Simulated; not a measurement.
# Ba2Cd2Sb2F2, r2SCAN: a self-consistent calculation at fixed positions

Program: an electronic-structure code (development build), plane waves with its own PAW datasets. The cell is strained, with displaced atoms. It was generated, and needn't be a real material.

## Input

Lengths are in Å, energies in eV and positions fractional. Keys for the starting density, mixing and convergence are left out.

```yaml
crystal:
  lattice:
    - [4.304347, -0.008321, 0.08368]
    - [-0.008321, 4.6814, -0.115265]
    - [0.177987, -0.24517, 9.985975]
  atoms:
    - { symbol: Ba, position: [0.229641, 0.235997, 0.371526] }
    - { symbol: Ba, position: [0.753283, 0.784203, 0.637011] }
    - { symbol: Cd, position: [0.268531, 0.73507, 4.9e-05] }
    - { symbol: Cd, position: [0.744635, 0.241127, 0.01108] }
    - { symbol: Sb, position: [0.243021, 0.262407, 0.823304] }
    - { symbol: Sb, position: [0.756939, 0.694523, 0.181248] }
    - { symbol: F, position: [0.248439, 0.767796, 0.499544] }
    - { symbol: F, position: [0.716479, 0.252711, 0.49914] }
kpoints:
  mp_grid: { grid: [4, 4, 2], shift: [0.5, 0.5, 0.0] }
magnetization:
  spin_polarized: false
scf:
  occupations: { method: fermi_dirac }
  lower_state_search: "off"
hamiltonian:
  pseudopotentials: { kind: paw }
  xc: r2scan
basis:
  ecutwfc: 500
```

## Result

- Free energy: -43092.8260 eV per cell, -5386.6033 eV per atom (its zero depends on the PAW datasets)
- Energy extrapolated to zero smearing: -43092.8259 eV per cell
- Valence electrons: 104
- k-points at the start of the run: 16
- Spin: not polarised

Electrons near each atom are the smooth valence density's integral over a sphere (radii in Å: Ba 1.40, Cd 1.40, Sb 1.40, F 0.96). The spheres may overlap, only waves up to 11 Å⁻¹ are summed, and the values aren't ionic charges.

| Atom | Electrons |
|---|---|
| Ba 1 | 7.37 |
| Ba 2 | 7.36 |
| Cd 3 | 18.79 |
| Cd 4 | 18.81 |
| Sb 5 | 13.25 |
| Sb 6 | 13.28 |
| F 7 | 6.75 |
| F 8 | 6.75 |

Long-wave Fourier components of the smooth valence density, as its integral over the cell times exp(-iG·r), in electrons:

| h k l | d, Å | Re | Im |
|---|---|---|---|
| 0 0 1 | 9.972 | 24.9 | -1.25 |
| 0 0 2 | 4.986 | 30.2 | -1.74 |
| 0 1 0 | 4.677 | -3.15 | -0.88 |
| 0 1 -1 | 4.317 | -15.1 | -3.50 |
| 1 0 0 | 4.302 | -1.89 | 0.00 |
| 0 1 1 | 4.157 | 6.35 | 2.95 |
| 1 0 1 | 4.005 | 12.0 | -0.27 |
| 1 0 -1 | 3.898 | -14.3 | 0.45 |
| 0 1 -2 | 3.498 | -19.2 | -1.79 |
| 0 1 2 | 3.331 | 23.1 | 0.88 |
| 0 0 3 | 3.324 | 4.41 | -2.86 |
| 1 0 2 | 3.319 | 21.1 | -0.53 |
| 1 0 -2 | 3.199 | -27.8 | -1.49 |
| 1 -1 0 | 3.170 | -13.5 | -0.32 |

This state isn't known to be the ground state.
